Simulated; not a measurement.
# O4Br2Cd2C2, Hartree-Fock: a self-consistent calculation at fixed positions

Program: an electronic-structure code (development build), plane waves with its own PAW datasets. The cell is a known structure type with other elements put in, then strained and with its atoms displaced. It was generated, and needn't be a real material.

## Input

Lengths are in Å, energies in eV and positions fractional. Keys for the starting density, mixing and convergence are left out.

```yaml
crystal:
  lattice:
    - [6.85293, 0.014385, -0.036306]
    - [0.007848, 3.758621, -0.053457]
    - [-1.122178, -0.078964, 5.412679]
  atoms:
    - { symbol: O, position: [0.864467, 0.234721, 0.534038] }
    - { symbol: O, position: [0.158119, 0.774679, 0.514161] }
    - { symbol: O, position: [0.399605, 0.245403, 0.56839] }
    - { symbol: O, position: [0.613857, 0.770264, 0.487492] }
    - { symbol: Br, position: [0.854637, 0.723257, 0.034898] }
    - { symbol: Br, position: [0.1864, 0.270749, 0.982427] }
    - { symbol: Cd, position: [0.917356, 0.777489, 0.652533] }
    - { symbol: Cd, position: [0.124842, 0.213968, 0.351252] }
    - { symbol: C, position: [0.581587, 0.244316, 0.31109] }
    - { symbol: C, position: [0.432659, 0.729637, 0.678044] }
kpoints:
  mp_grid: { grid: [2, 3, 2], shift: [0, 0, 0] }
magnetization:
  spin_polarized: false
scf:
  occupations: { method: fermi_dirac }
hamiltonian:
  pseudopotentials: { kind: paw }
  xc: hf
basis:
  ecutwfc: 420
```

## Result

The hybrid ran on the mesh above. Its free energy and density were then corrected to a 3×5×4 mesh, by adding the change that a PBE run showed between the two meshes.

- Free energy: -24578.7226 eV per cell, -2457.8723 eV per atom (its zero depends on the PAW datasets)
- Valence electrons: 86
- k-points at the start of the run: 8
- Spin: not polarised

Electrons near each atom are the smooth valence density's integral over a sphere (radii in Å: O 0.95, Br 1.40, Cd 1.40, C 1.06). The spheres may overlap, only waves up to 11 Å⁻¹ are summed, and the values aren't ionic charges.

| Atom | Electrons |
|---|---|
| O 1 | 5.85 |
| O 2 | 5.94 |
| O 3 | 5.67 |
| O 4 | 5.66 |
| Br 5 | 6.09 |
| Br 6 | 6.13 |
| Cd 7 | 19.78 |
| Cd 8 | 19.59 |
| C 9 | 2.70 |
| C 10 | 2.95 |

Long-wave Fourier components of the smooth valence density, as its integral over the cell times exp(-iG·r), in electrons:

| h k l | d, Å | Re | Im |
|---|---|---|---|
| 1 0 0 | 6.703 | 26.2 | -4.39 |
| 0 0 1 | 5.405 | -34.4 | 3.32 |
| 1 0 -1 | 4.714 | 4.32 | 0.12 |
| 1 0 1 | 3.835 | -18.1 | 2.67 |
| 0 1 0 | 3.757 | 6.61 | 0.16 |
| 2 0 0 | 3.351 | 6.55 | -1.16 |
| 1 -1 0 | 3.280 | 22.8 | -3.59 |
| 1 1 0 | 3.275 | -14.1 | 1.74 |
| 2 0 -1 | 3.158 | 18.9 | -3.87 |
| 0 1 -1 | 3.127 | 16.2 | 0.20 |
| 0 1 1 | 3.045 | -27.5 | -0.93 |
| 1 1 -1 | 2.973 | 16.9 | -2.07 |
| 1 -1 -1 | 2.905 | -16.9 | 2.46 |
| 1 -1 1 | 2.713 | 5.88 | -1.52 |

This state isn't known to be the ground state.
